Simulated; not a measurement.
# Re2O4, PBE +U: a self-consistent calculation at fixed positions

Program: an electronic-structure code (development build), plane waves with its own PAW datasets. The cell is a known structure type with other elements put in, at an estimated volume. It was generated, and needn't be a real material.

## Input

Lengths are in Å, energies in eV and positions fractional. Keys for the starting density, mixing and convergence are left out.

```yaml
crystal:
  lattice:
    - [4.60527122, 0.0, 0.0]
    - [0.0, 4.60527122, 0.0]
    - [0.0, 0.0, 3.02728276]
  atoms:
    - { symbol: Re, position: [0.0, 0.0, 0.0], spin: 3.0 }
    - { symbol: Re, position: [0.5, 0.5, 0.5], spin: 3.0 }
    - { symbol: O, position: [0.304, 0.304, 0.0] }
    - { symbol: O, position: [0.696, 0.696, 0.0] }
    - { symbol: O, position: [0.804, 0.196, 0.5] }
    - { symbol: O, position: [0.196, 0.804, 0.5] }
kpoints:
  mp_grid: { grid: [4, 4, 6], shift: [0.0, 0.0, 0.0] }
magnetization:
  spin_polarized: true
scf:
  occupations: { method: fermi_dirac, width: 0.0239 }
hamiltonian:
  pseudopotentials: { kind: paw }
  xc: pbe
  hubbard:
    projectors: all-electron-ortho-atomic
    sites: [{ species: Re, l: d, u_eff: 3.83 }]
basis:
  ecutwfc: 420
```

## Result

- Free energy: -23996.6517 eV per cell, -3999.4420 eV per atom (its zero depends on the PAW datasets)
- Energy extrapolated to zero smearing: -23996.6517 eV per cell
- Valence electrons: 54
- k-points at the start of the run: 52 (the crystal's symmetry wasn't imposed)
- Spin: collinear
- Total spin moment of the cell: about 0.0 μB

Electrons near each atom are the smooth valence density's integral over a sphere (radii in Å: Re 1.40, O 0.95). The spheres may overlap, only waves up to 11 Å⁻¹ are summed, and the values aren't ionic charges. The spin moments are the program's own, from other spheres that don't overlap.

| Atom | Electrons | Spin moment, μB |
|---|---|---|
| Re 1 | 14.30 | -1.36 |
| Re 2 | 14.30 | 1.36 |
| O 3 | 5.90 | 0.06 |
| O 4 | 5.90 | 0.06 |
| O 5 | 5.90 | -0.06 |
| O 6 | 5.90 | -0.06 |

Long-wave Fourier components of the smooth valence density, as its integral over the cell times exp(-iG·r), in electrons:

| h k l | d, Å | Re | Im |
|---|---|---|---|
| 1 1 0 | 3.256 | 19.5 | 0.00 |
| 1 -1 0 | 3.256 | 19.5 | 0.00 |
| 0 1 1 | 2.530 | 8.10 | 0.00 |
| 0 1 -1 | 2.530 | 8.10 | 0.00 |
| 1 0 1 | 2.530 | 8.10 | 0.00 |
| 1 0 -1 | 2.530 | 8.10 | 0.00 |
| 0 2 0 | 2.303 | 0.56 | 0.00 |
| 2 0 0 | 2.303 | 0.56 | 0.00 |
| 1 1 1 | 2.217 | -12.3 | 0.00 |
| 1 1 -1 | 2.217 | -12.3 | 0.00 |
| 1 -1 1 | 2.217 | 12.3 | 0.00 |
| 1 -1 -1 | 2.217 | 12.3 | 0.00 |
| 1 2 0 | 2.059 | 7.52 | 0.00 |
| 1 -2 0 | 2.059 | -7.52 | 0.00 |

This state isn't known to be the ground state.
